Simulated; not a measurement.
# Ag2I2, r2SCAN: a self-consistent calculation at fixed positions

Program: an electronic-structure code (development build), plane waves with its own PAW datasets. The cell matches entry 1011050 of the Crystallography Open Database, at 0.982 times its volume per atom.

## Input

Lengths are in Å, energies in eV and positions fractional. Keys for the starting density, mixing and convergence are left out.

```yaml
crystal:
  lattice:
    - [4.55303429, 0.0, 0.0]
    - [-2.27651714, 3.94304699, 0.0]
    - [0.0, 0.0, 7.4657833]
  atoms:
    - { symbol: Ag, position: [0.3333, 0.6667, 0.0] }
    - { symbol: Ag, position: [0.6666, 0.3333, 0.5] }
    - { symbol: I, position: [0.3333, 0.6667, 0.375] }
    - { symbol: I, position: [0.6666, 0.3333, 0.875] }
kpoints:
  mp_grid: { grid: [5, 5, 3], shift: [0.0, 0.0, 0.5] }
magnetization:
  spin_polarized: false
scf:
  occupations: { method: gaussian, width: 0.1028 }
hamiltonian:
  pseudopotentials: { kind: paw }
  xc: r2scan
basis:
  ecutwfc: 500
```

## Result

- Free energy: -30265.1172 eV per cell, -7566.2793 eV per atom (its zero depends on the PAW datasets)
- Energy extrapolated to zero smearing: -30265.1172 eV per cell
- Valence electrons: 72
- k-points at the start of the run: 18
- Spin: not polarised

Electrons near each atom are the smooth valence density's integral over a sphere (radii in Å: Ag 1.40, I 1.40). The spheres may overlap, only waves up to 11 Å⁻¹ are summed, and the values aren't ionic charges.

| Atom | Electrons |
|---|---|
| Ag 1 | 18.03 |
| Ag 2 | 18.03 |
| I 3 | 15.16 |
| I 4 | 15.16 |

Long-wave Fourier components of the smooth valence density, as its integral over the cell times exp(-iG·r), in electrons:

| h k l | d, Å | Re | Im |
|---|---|---|---|
| 0 1 0 | 3.943 | -27.1 | 0.00 |
| 1 0 0 | 3.943 | -27.1 | -0.01 |
| 1 -1 0 | 3.943 | -27.1 | -0.01 |
| 0 0 2 | 3.733 | 28.8 | 23.8 |
| 0 1 1 | 3.487 | 13.9 | 10.2 |
| 0 1 -1 | 3.487 | -13.9 | 10.2 |
| 1 0 1 | 3.487 | -13.9 | -10.2 |
| 1 0 -1 | 3.487 | 13.9 | -10.2 |
| 1 -1 1 | 3.487 | 13.9 | 10.2 |
| 1 -1 -1 | 3.487 | -13.9 | 10.2 |
| 0 1 2 | 2.711 | -11.7 | -9.19 |
| 0 1 -2 | 2.711 | -11.7 | 9.19 |
| 1 0 2 | 2.711 | -11.7 | -9.19 |
| 1 0 -2 | 2.711 | -11.7 | 9.19 |

This state isn't known to be the ground state.
